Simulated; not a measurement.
# NaO2V, r2SCAN0: a self-consistent calculation at fixed positions

Program: an electronic-structure code (development build), plane waves with its own PAW datasets. The cell is a known structure type with other elements put in, at an estimated volume. It was generated, and needn't be a real material.

## Input

Lengths are in Å, energies in eV and positions fractional. Keys for the starting density, mixing and convergence are left out.

```yaml
crystal:
  lattice:
    - [3.149566, 0.0, 0.0]
    - [-1.574783, 2.727607, 0.0]
    - [0.0, -1.818401, 5.26351]
  atoms:
    - { symbol: Na, position: [0.0, 0.0, 0.0] }
    - { symbol: O, position: [0.234, 0.468, 0.702] }
    - { symbol: O, position: [0.766, 0.532, 0.298] }
    - { symbol: V, position: [0.5, 0.0, 0.5], spin: 2.0 }
kpoints:
  mp_grid: { grid: [7, 7, 4], shift: [0, 0, 0] }
magnetization:
  spin_polarized: true
scf:
  occupations: { method: fermi_dirac }
hamiltonian:
  pseudopotentials: { kind: paw }
  xc: r2scan0
basis:
  ecutwfc: 500
```

## Result

- Free energy: -5544.7775 eV per cell, -1386.1944 eV per atom (its zero depends on the PAW datasets)
- Energy extrapolated to zero smearing: -5544.7775 eV per cell
- Valence electrons: 34
- k-points at the start of the run: 60
- Spin: collinear
- Total spin moment of the cell: about 2.0 μB

Electrons near each atom are the smooth valence density's integral over a sphere (radii in Å: Na 1.40, O 0.95, V 1.40). The spheres may overlap, only waves up to 11 Å⁻¹ are summed, and the values aren't ionic charges. The spin moments are the program's own, from other spheres that don't overlap.

| Atom | Electrons | Spin moment, μB |
|---|---|---|
| Na 1 | 8.47 | 0.00 |
| O 2 | 5.75 | 0.01 |
| O 3 | 5.75 | 0.01 |
| V 4 | 12.23 | 1.64 |

Long-wave Fourier components of the smooth valence density, as its integral over the cell times exp(-iG·r), in electrons:

| h k l | d, Å | Re | Im |
|---|---|---|---|
| 0 0 1 | 5.263 | -6.22 | 0.00 |
| 0 1 -1 | 2.688 | -0.29 | 0.00 |
| 1 0 0 | 2.688 | -0.29 | 0.00 |
| 1 -1 0 | 2.688 | -0.29 | 0.00 |
| 0 0 2 | 2.632 | 6.96 | 0.00 |
| 0 1 0 | 2.578 | 5.55 | 0.00 |
| 1 0 -1 | 2.578 | 5.55 | 0.00 |
| 1 -1 1 | 2.578 | 5.55 | 0.00 |
| 0 1 -2 | 2.244 | 18.8 | 0.00 |
| 1 0 1 | 2.244 | 18.8 | 0.00 |
| 1 -1 -1 | 2.244 | 18.8 | 0.00 |
| 0 1 1 | 2.064 | 2.52 | 0.00 |
| 1 0 -2 | 2.064 | 2.52 | 0.00 |
| 1 -1 2 | 2.064 | 2.52 | 0.00 |

This state isn't known to be the ground state. A hybrid can settle in a wrong state on a partly filled d or f shell, so these values are doubtful.
